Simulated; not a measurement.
# Ag3BO3Se4La2Rb2, a composed functional: a self-consistent calculation at fixed positions

Program: an electronic-structure code (development build), plane waves with its own PAW datasets. The cell is a stack of two films. It was generated, and needn't be a real material.

## Input

Lengths are in Å, energies in eV and positions fractional. Keys for the starting density, mixing and convergence are left out.

```yaml
crystal:
  lattice:
    - [5.064321, 0.035953, -0.041984]
    - [-2.338276, 4.557719, 0.058142]
    - [-0.133489, 0.138583, 16.35]
  atoms:
    - { symbol: Ag, position: [0.844949, 0.476971, 0.143779] }
    - { symbol: Ag, position: [0.352942, 0.982182, 0.144697] }
    - { symbol: Ag, position: [0.765909, 0.883436, 0.016607] }
    - { symbol: B, position: [0.268741, 0.400324, 0.017989] }
    - { symbol: O, position: [0.147152, 0.144131, 0.054428] }
    - { symbol: O, position: [0.691433, 0.686942, 0.234458] }
    - { symbol: O, position: [0.124606, 0.524258, 0.020193] }
    - { symbol: Se, position: [0.145665, 0.147889, 0.577469] }
    - { symbol: Se, position: [0.808322, 0.488224, 0.932674] }
    - { symbol: Se, position: [0.807595, 0.519595, 0.435139] }
    - { symbol: Se, position: [0.488928, 0.829414, 0.790635] }
    - { symbol: La, position: [0.506109, 0.848686, 0.50675] }
    - { symbol: La, position: [0.151435, 0.14829, 0.866822] }
    - { symbol: Rb, position: [0.154138, 0.135015, 0.325113] }
    - { symbol: Rb, position: [0.827174, 0.478987, 0.688201] }
kpoints:
  mp_grid: { grid: [4, 4, 2], shift: [0.0, 0.0, 0.5] }
magnetization:
  spin_polarized: false
scf:
  occupations: { method: fermi_dirac }
  lower_state_search: "off"
hamiltonian:
  pseudopotentials: { kind: paw }
  xc: { exchange: r2scan, correlation: pbe }
basis:
  ecutwfc: 500
```

## Result

- Free energy: -65670.6709 eV per cell, -4378.0447 eV per atom (its zero depends on the PAW datasets)
- Energy extrapolated to zero smearing: -65670.6355 eV per cell
- Valence electrons: 182
- k-points at the start of the run: 16
- Spin: not polarised

Electrons near each atom are the smooth valence density's integral over a sphere (radii in Å: Ag 1.40, B 1.15, O 0.95, Se 1.40, La 1.40, Rb 1.40). The spheres may overlap, only waves up to 11 Å⁻¹ are summed, and the values aren't ionic charges.

| Atom | Electrons |
|---|---|
| Ag 1 | 17.98 |
| Ag 2 | 17.96 |
| Ag 3 | 18.33 |
| B 4 | 5.76 |
| O 5 | 6.02 |
| O 6 | 5.39 |
| O 7 | 6.08 |
| Se 8 | 15.06 |
| Se 9 | 15.13 |
| Se 10 | 15.05 |
| Se 11 | 15.03 |
| La 12 | 8.03 |
| La 13 | 8.10 |
| Rb 14 | 7.48 |
| Rb 15 | 7.49 |

Long-wave Fourier components of the smooth valence density, as its integral over the cell times exp(-iG·r), in electrons:

| h k l | d, Å | Re | Im |
|---|---|---|---|
| 0 0 1 | 16.347 | 35.8 | -9.01 |
| 0 0 2 | 8.173 | 29.5 | -18.7 |
| 0 0 3 | 5.449 | -18.8 | -12.8 |
| 0 1 0 | 4.574 | -0.52 | 6.84 |
| 1 0 0 | 4.522 | 13.5 | 20.0 |
| 0 1 1 | 4.424 | 0.91 | 14.4 |
| 0 1 -1 | 4.385 | 2.38 | 5.77 |
| 1 0 -1 | 4.366 | -2.29 | 18.2 |
| 1 0 1 | 4.351 | 7.98 | 5.79 |
| 1 -1 0 | 4.336 | 0.96 | -21.9 |
| 1 -1 -1 | 4.215 | 14.8 | -1.39 |
| 1 -1 1 | 4.168 | -32.0 | 4.13 |
| 0 0 4 | 4.087 | -2.78 | 2.25 |
| 0 1 2 | 4.021 | -11.2 | -20.0 |

This state isn't known to be the ground state.
